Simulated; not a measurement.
# Li2SrCuO6, PBE: a self-consistent calculation at fixed positions

Program: an electronic-structure code (development build), plane waves with its own PAW datasets. The cell is a known structure type with other elements put in, at an estimated volume. It was generated, and needn't be a real material.

## Input

Lengths are in Å, energies in eV and positions fractional. Keys for the starting density, mixing and convergence are left out.

```yaml
crystal:
  lattice:
    - [2.55439345, 4.42433639, 0.0]
    - [-2.55439345, 4.42433639, 0.0]
    - [-2.55439345, 1.47477545, 4.55944273]
  atoms:
    - { symbol: Li, position: [0.286, 0.428, 0.858] }
    - { symbol: Li, position: [0.765, 0.47, 0.295] }
    - { symbol: Sr, position: [0.0002, 0.9996, 0.0006] }
    - { symbol: Cu, position: [0.4942, 0.0116, 0.4826] }
    - { symbol: O, position: [0.127, 0.162, 0.213] }
    - { symbol: O, position: [0.711, 0.914, 0.213] }
    - { symbol: O, position: [0.375, 0.498, 0.213] }
    - { symbol: O, position: [0.223, 0.16, 0.731] }
    - { symbol: O, position: [0.617, 0.492, 0.731] }
    - { symbol: O, position: [0.891, 0.886, 0.731] }
  symmetry: { detect: false, time_reversal: true }
kpoints:
  mp_grid: { grid: [4, 5, 4], shift: [0.5, 0.5, 0.5] }
magnetization:
  spin_polarized: true
scf:
  occupations: { method: fermi_dirac, width: 0.141 }
  lower_state_search: "off"
hamiltonian:
  pseudopotentials: { kind: paw }
  xc: pbe
basis:
  ecutwfc: 420
```

## Result

- Free energy: -13970.7250 eV per cell, -1397.0725 eV per atom (its zero depends on the PAW datasets)
- Energy extrapolated to zero smearing: -13970.4858 eV per cell
- Valence electrons: 71
- k-points at the start of the run: 40
- Spin: collinear
- Total spin moment of the cell: about -2.3 μB

Electrons near each atom are the smooth valence density's integral over a sphere (radii in Å: Li 1.40, Sr 1.40, Cu 1.40, O 0.95). The spheres may overlap, only waves up to 11 Å⁻¹ are summed, and the values aren't ionic charges. The spin moments are the program's own, from other spheres that don't overlap.

| Atom | Electrons | Spin moment, μB |
|---|---|---|
| Li 1 | 3.68 | 0.00 |
| Li 2 | 3.36 | 0.00 |
| Sr 3 | 9.66 | -0.12 |
| Cu 4 | 19.09 | 0.01 |
| O 5 | 5.58 | -0.21 |
| O 6 | 5.58 | -0.21 |
| O 7 | 5.58 | -0.21 |
| O 8 | 5.52 | -0.45 |
| O 9 | 5.52 | -0.44 |
| O 10 | 5.52 | -0.45 |

Long-wave Fourier components of the smooth valence density, as its integral over the cell times exp(-iG·r), in electrons:

| h k l | d, Å | Re | Im |
|---|---|---|---|
| 0 0 1 | 4.559 | -6.91 | -1.91 |
| 0 1 1 | 4.210 | -10.2 | -1.28 |
| 1 0 0 | 4.210 | -10.2 | -1.28 |
| 1 1 0 | 4.210 | -10.2 | 1.28 |
| 0 1 0 | 3.715 | 20.7 | -5.34 |
| 1 0 -1 | 3.715 | 20.7 | -5.34 |
| 1 1 1 | 3.715 | 20.7 | 5.34 |
| 1 1 -1 | 2.706 | 16.8 | -1.08 |
| 0 1 2 | 2.706 | 16.8 | 1.08 |
| 1 0 1 | 2.706 | 16.8 | 1.08 |
| 1 -1 -1 | 2.554 | 9.43 | -0.36 |
| 1 2 1 | 2.554 | 9.43 | -0.36 |
| 2 1 0 | 2.554 | 9.43 | 0.36 |
| 0 1 -1 | 2.327 | -9.38 | 1.64 |

This state isn't known to be the ground state.
